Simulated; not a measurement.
# Zn2Fe4F8, r2SCAN: a self-consistent calculation at fixed positions

Program: an electronic-structure code (development build), plane waves with its own PAW datasets. The cell is a known structure type with other elements put in, at an estimated volume. It was generated, and needn't be a real material.

## Input

Lengths are in Å, energies in eV and positions fractional. Keys for the starting density, mixing and convergence are left out.

```yaml
crystal:
  lattice:
    - [0.0, 4.413661, 4.413661]
    - [4.413661, 0.0, 4.413661]
    - [4.413661, 4.413661, 0.0]
  atoms:
    - { symbol: Zn, position: [0.0, 0.0, 0.0] }
    - { symbol: Zn, position: [0.25, 0.25, 0.25] }
    - { symbol: Fe, position: [0.625, 0.625, 0.625] }
    - { symbol: Fe, position: [0.125, 0.625, 0.625] }
    - { symbol: Fe, position: [0.625, 0.625, 0.125] }
    - { symbol: Fe, position: [0.625, 0.125, 0.625] }
    - { symbol: F, position: [0.375, 0.375, 0.375] }
    - { symbol: F, position: [0.375, 0.875, 0.875] }
    - { symbol: F, position: [0.375, 0.375, 0.875] }
    - { symbol: F, position: [0.875, 0.375, 0.875] }
    - { symbol: F, position: [0.875, 0.375, 0.375] }
    - { symbol: F, position: [0.875, 0.875, 0.875] }
    - { symbol: F, position: [0.375, 0.875, 0.375] }
    - { symbol: F, position: [0.875, 0.875, 0.375] }
kpoints:
  mp_grid: { grid: [4, 4, 4], shift: [0.0, 0.0, 0.0] }
magnetization:
  spin_polarized: false
scf:
  occupations: { method: fermi_dirac }
  lower_state_search: "off"
hamiltonian:
  pseudopotentials: { kind: paw }
  xc: r2scan
basis:
  ecutwfc: 500
```

## Result

- Free energy: -31062.2642 eV per cell, -2218.7332 eV per atom (its zero depends on the PAW datasets)
- Energy extrapolated to zero smearing: -31062.0587 eV per cell
- Valence electrons: 144
- k-points at the start of the run: 8
- Spin: not polarised

Electrons near each atom are the smooth valence density's integral over a sphere (radii in Å: Zn 1.40, Fe 1.40, F 0.96). The spheres may overlap, only waves up to 11 Å⁻¹ are summed, and the values aren't ionic charges.

| Atom | Electrons |
|---|---|
| Zn 1 | 11.87 |
| Zn 2 | 11.87 |
| Fe 3 | 15.26 |
| Fe 4 | 15.26 |
| Fe 5 | 15.26 |
| Fe 6 | 15.26 |
| F 7 | 6.74 |
| F 8 | 6.74 |
| F 9 | 6.74 |
| F 10 | 6.74 |
| F 11 | 6.74 |
| F 12 | 6.74 |
| F 13 | 6.74 |
| F 14 | 6.74 |

Long-wave Fourier components of the smooth valence density, as its integral over the cell times exp(-iG·r), in electrons:

| h k l | d, Å | Re | Im |
|---|---|---|---|
| 0 1 0 | 5.096 | -9.47 | 9.47 |
| 1 0 0 | 5.096 | -9.47 | 9.47 |
| 0 0 1 | 5.096 | -9.47 | 9.47 |
| 1 1 1 | 5.096 | -9.47 | -9.47 |
| 1 2 1 | 3.121 | 17.1 | 0.00 |
| 1 -1 0 | 3.121 | 17.1 | 0.00 |
| 2 1 1 | 3.121 | 17.1 | 0.00 |
| 0 1 -1 | 3.121 | 17.1 | 0.00 |
| 1 0 -1 | 3.121 | 17.1 | 0.00 |
| 1 1 2 | 3.121 | 17.1 | 0.00 |
| 0 2 1 | 2.662 | 23.0 | 23.0 |
| 1 2 2 | 2.662 | 23.0 | -23.0 |
| 1 -1 1 | 2.662 | 23.0 | -23.0 |
| 1 -1 -1 | 2.662 | 23.0 | 23.0 |

This state isn't known to be the ground state.
